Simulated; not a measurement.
# SeGd, r2SCAN: a self-consistent calculation at fixed positions

Program: an electronic-structure code (development build), plane waves with its own PAW datasets. The cell is a known structure type with other elements put in, then strained and with its atoms displaced. It was generated, and needn't be a real material.

## Input

Lengths are in Å, energies in eV and positions fractional. Keys for the starting density, mixing and convergence are left out.

```yaml
crystal:
  lattice:
    - [-0.010017, 2.941663, 2.941286]
    - [2.962933, -0.034013, 2.965282]
    - [2.988143, 2.990869, -0.059223]
  atoms:
    - { symbol: Se, position: [0.503666, 0.500886, 0.410247] }
    - { symbol: Gd, position: [0.981497, 0.124875, 0.919504] }
kpoints:
  mp_grid: { grid: [5, 5, 5], shift: [0.0, 0.0, 0.0] }
magnetization:
  spin_polarized: false
scf:
  occupations: { method: methfessel_paxton, width: 0.0765 }
hamiltonian:
  pseudopotentials: { kind: paw }
  xc: r2scan
basis:
  ecutwfc: 500
```

## Result

- Free energy: -14820.4757 eV per cell, -7410.2378 eV per atom (its zero depends on the PAW datasets)
- Energy extrapolated to zero smearing: -14820.4776 eV per cell
- Valence electrons: 34
- k-points at the start of the run: 63
- Spin: not polarised

Electrons near each atom are the smooth valence density's integral over a sphere (radii in Å: Se 1.40, Gd 1.40). The spheres may overlap, only waves up to 11 Å⁻¹ are summed, and the values aren't ionic charges.

| Atom | Electrons |
|---|---|
| Se 1 | 15.31 |
| Gd 2 | 15.96 |

Long-wave Fourier components of the smooth valence density, as its integral over the cell times exp(-iG·r), in electrons:

| h k l | d, Å | Re | Im |
|---|---|---|---|
| 0 0 1 | 3.495 | 0.24 | -0.67 |
| 0 1 0 | 3.456 | -3.59 | -8.31 |
| 1 0 0 | 3.419 | -0.23 | 1.64 |
| 1 1 1 | 3.404 | 1.36 | -7.96 |
| 1 0 1 | 2.982 | 18.0 | 11.8 |
| 1 1 0 | 2.982 | 19.2 | -6.84 |
| 0 1 1 | 2.980 | 19.4 | 2.90 |
| 0 1 -1 | 2.139 | 9.03 | -11.6 |
| 1 0 -1 | 2.120 | 13.5 | -7.30 |
| 1 1 2 | 2.113 | 10.5 | 9.74 |
| 1 -1 0 | 2.103 | 12.6 | 5.50 |
| 1 2 1 | 2.096 | 11.2 | -1.71 |
| 2 1 1 | 2.080 | 14.1 | 3.63 |
| 1 1 -1 | 1.819 | -3.55 | -1.38 |

A later search on this cell and these settings reached a state 1.4 meV per atom lower, so the state above isn't the ground state.
